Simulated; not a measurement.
# H2Br2Sc3OsC4, r2SCAN: a self-consistent calculation at fixed positions

Program: an electronic-structure code (development build), plane waves with its own PAW datasets. The cell is a stack of two films. It was generated, and needn't be a real material.

## Input

Lengths are in Å, energies in eV and positions fractional. Keys for the starting density, mixing and convergence are left out.

```yaml
crystal:
  lattice:
    - [3.622743, -0.095735, -0.05743]
    - [-0.811299, -3.909941, 0.01333]
    - [-0.199188, 0.003744, 12.547822]
  atoms:
    - { symbol: H, position: [0.992102, 0.700689, 0.060341] }
    - { symbol: H, position: [0.618356, 0.008399, 0.314206] }
    - { symbol: Br, position: [0.254978, 0.314359, 0.192634] }
    - { symbol: Br, position: [0.851172, 0.645212, 0.437408] }
    - { symbol: Sc, position: [0.045069, 0.926697, 0.936197] }
    - { symbol: Sc, position: [0.040699, 0.467658, 0.74466] }
    - { symbol: Sc, position: [0.556057, 0.898046, 0.637037] }
    - { symbol: Os, position: [0.555204, 0.448464, 0.93344] }
    - { symbol: C, position: [0.05923, 0.558432, 0.577247] }
    - { symbol: C, position: [0.107565, 0.304869, 0.595128] }
    - { symbol: C, position: [0.578754, 0.783422, 0.806096] }
    - { symbol: C, position: [0.543083, 0.066403, 0.810678] }
kpoints:
  mp_grid: { grid: [5, 5, 2], shift: [0.5, 0.5, 0.0] }
magnetization:
  spin_polarized: false
scf:
  occupations: { method: fermi_dirac }
  lower_state_search: "off"
hamiltonian:
  pseudopotentials: { kind: paw }
  xc: r2scan
basis:
  ecutwfc: 500
```

## Result

- Free energy: -24434.4145 eV per cell, -2036.2012 eV per atom (its zero depends on the PAW datasets)
- Energy extrapolated to zero smearing: -24434.3539 eV per cell
- Valence electrons: 81
- k-points at the start of the run: 26
- Spin: not polarised

Electrons near each atom are the smooth valence density's integral over a sphere (radii in Å: H 0.66, Br 1.40, Sc 1.40, Os 1.40, C 1.06). The spheres may overlap, only waves up to 11 Å⁻¹ are summed, and the values aren't ionic charges.

| Atom | Electrons |
|---|---|
| H 1 | 0.62 |
| H 2 | 0.39 |
| Br 3 | 5.87 |
| Br 4 | 6.18 |
| Sc 5 | 10.13 |
| Sc 6 | 10.21 |
| Sc 7 | 9.91 |
| Os 8 | 15.12 |
| C 9 | 5.05 |
| C 10 | 4.93 |
| C 11 | 4.91 |
| C 12 | 4.75 |

Long-wave Fourier components of the smooth valence density, as the integral over the cell of the density times exp(-iG·r), in electrons:

| h k l | d, Å | Re | Im |
|---|---|---|---|
| 0 0 1 | 12.543 | 9.51 | 30.0 |
| 0 0 2 | 6.271 | 2.69 | 5.90 |
| 0 0 3 | 4.181 | 4.34 | 15.8 |
| 0 1 0 | 3.930 | -9.53 | 2.95 |
| 0 1 1 | 3.751 | -5.79 | -5.98 |
| 0 1 -1 | 3.749 | 2.55 | -2.89 |
| 1 0 0 | 3.565 | -0.72 | 1.25 |
| 1 0 -1 | 3.458 | -2.45 | 1.35 |
| 1 0 1 | 3.402 | -8.29 | -3.23 |
| 0 1 2 | 3.331 | -2.65 | 1.09 |
| 0 1 -2 | 3.329 | 0.66 | 6.87 |
| 1 0 -2 | 3.142 | 7.27 | 6.32 |
| 0 0 4 | 3.136 | -3.07 | 15.2 |
| 1 0 2 | 3.059 | -5.46 | 0.58 |

This state isn't known to be the ground state.
